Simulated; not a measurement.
# CeO6P3H3, r2SCAN: a self-consistent calculation at fixed positions

Program: an electronic-structure code (development build), plane waves with its own PAW datasets. The cell is a known structure type with other elements put in, at an estimated volume. It was generated, and needn't be a real material.

## Input

Lengths are in Å, energies in eV and positions fractional. Keys for the starting density, mixing and convergence are left out.

```yaml
crystal:
  lattice:
    - [5.822842, 3.361818, 1.489378]
    - [-5.822842, 3.361818, 1.489378]
    - [0.0, -6.723635, 1.489378]
  atoms:
    - { symbol: Ce, position: [0.7992, 0.7993, 0.7992] }
    - { symbol: O, position: [0.21141, 0.21139, 0.4659] }
    - { symbol: O, position: [0.4659, 0.21141, 0.21139] }
    - { symbol: O, position: [0.21139, 0.4659, 0.21141] }
    - { symbol: O, position: [0.9155, 0.5133, 0.9155] }
    - { symbol: O, position: [0.9155, 0.9155, 0.5133] }
    - { symbol: O, position: [0.5133, 0.9155, 0.9155] }
    - { symbol: P, position: [0.18558, 0.64424, 0.18558] }
    - { symbol: P, position: [0.18558, 0.18558, 0.64424] }
    - { symbol: P, position: [0.64424, 0.18558, 0.18558] }
    - { symbol: H, position: [0.414154, 0.931407, 0.414154] }
    - { symbol: H, position: [0.414154, 0.414154, 0.931407] }
    - { symbol: H, position: [0.931407, 0.414154, 0.414154] }
kpoints:
  mp_grid: { grid: [5, 5, 5], shift: [0.0, 0.0, 0.0] }
magnetization:
  spin_polarized: false
scf:
  occupations: { method: tetrahedron }
  lower_state_search: standard
hamiltonian:
  pseudopotentials: { kind: paw }
  xc: r2scan
basis:
  ecutwfc: 500
```

## Result

- Free energy: -12320.9903 eV per cell, -947.7685 eV per atom (its zero depends on the PAW datasets)
- Valence electrons: 66
- k-points at the start of the run: 63
- Spin: not polarised

Electrons near each atom are the smooth valence density's integral over a sphere (radii in Å: Ce 1.40, O 0.95, P 1.39, H 0.66). The spheres may overlap, only waves up to 11 Å⁻¹ are summed, and the values aren't ionic charges.

| Atom | Electrons |
|---|---|
| Ce 1 | 9.12 |
| O 2 | 6.05 |
| O 3 | 6.05 |
| O 4 | 6.05 |
| O 5 | 6.06 |
| O 6 | 6.05 |
| O 7 | 6.05 |
| P 8 | 9.27 |
| P 9 | 9.27 |
| P 10 | 9.27 |
| H 11 | 0.96 |
| H 12 | 0.96 |
| H 13 | 0.96 |

Long-wave Fourier components of the smooth valence density, as its integral over the cell times exp(-iG·r), in electrons:

| h k l | d, Å | Re | Im |
|---|---|---|---|
| 1 -1 0 | 5.823 | 6.18 | 0.00 |
| 0 1 -1 | 5.823 | 6.18 | -0.01 |
| 1 0 -1 | 5.823 | 6.18 | 0.00 |
| 0 1 0 | 4.085 | 3.01 | -2.39 |
| 1 0 0 | 4.085 | 3.01 | -2.39 |
| 0 0 1 | 4.085 | 3.01 | -2.39 |
| 1 -2 1 | 3.362 | -8.61 | -1.32 |
| 2 -1 -1 | 3.362 | -8.61 | 1.34 |
| 1 1 -2 | 3.362 | -8.61 | -1.34 |
| 1 -1 1 | 3.344 | -15.3 | 7.08 |
| 1 -1 -1 | 3.344 | -15.3 | -7.08 |
| 1 1 -1 | 3.344 | -15.3 | 7.08 |
| 2 -2 0 | 2.911 | 13.6 | 0.00 |
| 0 2 -2 | 2.911 | 13.6 | -0.01 |

This state isn't known to be the ground state.
